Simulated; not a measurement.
# Cd6Y2, r2SCAN: a self-consistent calculation at fixed positions

Program: an electronic-structure code (development build), plane waves with its own PAW datasets. The cell is strained, with displaced atoms. It was generated, and needn't be a real material.

## Input

Lengths are in Å, energies in eV and positions fractional. Keys for the starting density, mixing and convergence are left out.

```yaml
crystal:
  lattice:
    - [-3.520741, 7.418584, 3.802233]
    - [3.750377, 0.099118, 3.833633]
    - [3.762435, 3.786609, 0.08706]
  atoms:
    - { symbol: Cd, position: [0.116805, 0.387896, 0.220162] }
    - { symbol: Cd, position: [0.637467, 0.922023, 0.263249] }
    - { symbol: Cd, position: [0.413081, 0.132237, 0.736391] }
    - { symbol: Cd, position: [0.88441, 0.580893, 0.737496] }
    - { symbol: "Y", position: [0.003363, 0.074489, 0.878818] }
    - { symbol: "Y", position: [0.492765, 0.558406, 0.987256] }
    - { symbol: Cd, position: [0.227916, 0.711899, 0.551658] }
    - { symbol: Cd, position: [0.768017, 0.221084, 0.472495] }
kpoints:
  mp_grid: { grid: [2, 4, 4], shift: [0.5, 0.5, 0.0] }
magnetization:
  spin_polarized: false
scf:
  occupations: { method: fermi_dirac }
  lower_state_search: "off"
hamiltonian:
  pseudopotentials: { kind: paw }
  xc: r2scan
basis:
  ecutwfc: 500
```

## Result

- Free energy: -57329.1705 eV per cell, -7166.1463 eV per atom (its zero depends on the PAW datasets)
- Energy extrapolated to zero smearing: -57329.1160 eV per cell
- Valence electrons: 142
- k-points at the start of the run: 16
- Spin: not polarised

Electrons near each atom are the smooth valence density's integral over a sphere (radii in Å: Cd 1.40, Y 1.40). The spheres may overlap, only waves up to 11 Å⁻¹ are summed, and the values aren't ionic charges.

| Atom | Electrons |
|---|---|
| Cd 1 | 18.80 |
| Cd 2 | 18.74 |
| Cd 3 | 18.76 |
| Cd 4 | 18.80 |
| Y 5 | 8.85 |
| Y 6 | 8.77 |
| Cd 7 | 18.66 |
| Cd 8 | 18.69 |

Long-wave Fourier components of the smooth valence density, as the integral over the cell of the density times exp(-iG·r), in electrons:

| h k l | d, Å | Re | Im |
|---|---|---|---|
| 1 0 0 | 8.498 | 4.49 | 3.83 |
| 0 1 1 | 4.553 | -9.14 | -4.32 |
| 0 1 0 | 4.540 | -2.53 | -8.03 |
| 1 0 1 | 4.500 | 4.75 | -2.45 |
| 1 1 1 | 4.428 | -11.9 | -5.40 |
| 0 0 1 | 4.294 | -20.1 | 8.23 |
| 1 -1 0 | 4.274 | -32.8 | 13.1 |
| 2 0 0 | 4.249 | -8.60 | -2.07 |
| 1 1 0 | 3.781 | -18.0 | 8.55 |
| 2 0 1 | 3.721 | -17.2 | 9.61 |
| 1 -1 -1 | 3.696 | -17.8 | 3.32 |
| 2 1 1 | 3.504 | 0.33 | 17.5 |
| 1 0 -1 | 3.395 | -8.66 | -5.01 |
| 2 -1 0 | 3.358 | -6.24 | 1.63 |

This state isn't known to be the ground state.
